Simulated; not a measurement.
# B2N4Al6, a composed functional: a self-consistent calculation at fixed positions

Program: an electronic-structure code (development build), plane waves with its own PAW datasets. The cell is a known structure type with other elements put in, then strained and with its atoms displaced. It was generated, and needn't be a real material.

## Input

Lengths are in Å, energies in eV and positions fractional. Keys for the starting density, mixing and convergence are left out.

```yaml
crystal:
  lattice:
    - [4.685807, 0.001045, -0.007798]
    - [0.001045, 4.704356, 0.012152]
    - [-0.008832, 0.013763, 5.338261]
  atoms:
    - { symbol: B, position: [0.003339, 0.003131, 0.00681] }
    - { symbol: B, position: [0.519477, 0.515305, 0.501366] }
    - { symbol: "N", position: [0.297304, 0.287062, 0.515922] }
    - { symbol: "N", position: [0.193755, 0.80152, 0.960297] }
    - { symbol: "N", position: [0.716719, 0.705961, 0.491135] }
    - { symbol: "N", position: [0.765024, 0.201255, 0.014311] }
    - { symbol: Al, position: [0.971993, 0.516731, 0.241185] }
    - { symbol: Al, position: [0.991053, 0.502411, 0.774526] }
    - { symbol: Al, position: [0.483642, 0.966629, 0.25453] }
    - { symbol: Al, position: [0.520909, 0.990821, 0.750684] }
    - { symbol: Al, position: [0.974204, 0.974039, 0.500542] }
    - { symbol: Al, position: [0.516491, 0.498811, 0.993512] }
kpoints:
  mp_grid: { grid: [4, 4, 4], shift: [0.5, 0.5, 0.5] }
magnetization:
  spin_polarized: false
scf:
  occupations: { method: fermi_dirac, width: 0.0105 }
  lower_state_search: "off"
hamiltonian:
  pseudopotentials: { kind: paw }
  xc: { exchange: { rpbe: 0.59, slater: 0.41 }, correlation: lda }
basis:
  ecutwfc: 420
```

## Result

- Free energy: -5063.3294 eV per cell, -421.9441 eV per atom (its zero depends on the PAW datasets)
- Energy extrapolated to zero smearing: -5063.3284 eV per cell
- Valence electrons: 44
- k-points at the start of the run: 32
- Spin: not polarised

Electrons near each atom are the smooth valence density's integral over a sphere (radii in Å: B 1.15, N 1.02, Al 1.40). The spheres may overlap, only waves up to 11 Å⁻¹ are summed, and the values aren't ionic charges.

| Atom | Electrons |
|---|---|
| B 1 | 4.25 |
| B 2 | 4.29 |
| N 3 | 5.05 |
| N 4 | 5.36 |
| N 5 | 5.55 |
| N 6 | 5.28 |
| Al 7 | 2.58 |
| Al 8 | 2.68 |
| Al 9 | 2.55 |
| Al 10 | 2.69 |
| Al 11 | 3.22 |
| Al 12 | 3.11 |

Long-wave Fourier components of the smooth valence density, as its integral over the cell times exp(-iG·r), in electrons:

| h k l | d, Å | Re | Im |
|---|---|---|---|
| 0 0 1 | 5.338 | 0.22 | 0.82 |
| 0 1 0 | 4.704 | 0.42 | 1.01 |
| 1 0 0 | 4.686 | -0.24 | 1.39 |
| 0 1 1 | 3.538 | 4.94 | -0.36 |
| 1 0 -1 | 3.527 | 3.58 | -0.13 |
| 0 1 -1 | 3.520 | 5.64 | -0.45 |
| 1 0 1 | 3.516 | 6.68 | 0.03 |
| 1 1 0 | 3.321 | 2.70 | 0.54 |
| 1 -1 0 | 3.319 | 3.07 | -1.49 |
| 1 -1 -1 | 2.826 | -12.3 | -0.04 |
| 1 1 1 | 2.821 | 11.3 | 0.90 |
| 1 1 -1 | 2.818 | 12.1 | 0.25 |
| 1 -1 1 | 2.811 | -11.3 | -0.65 |
| 0 0 2 | 2.669 | 13.7 | 0.67 |

This state isn't known to be the ground state.
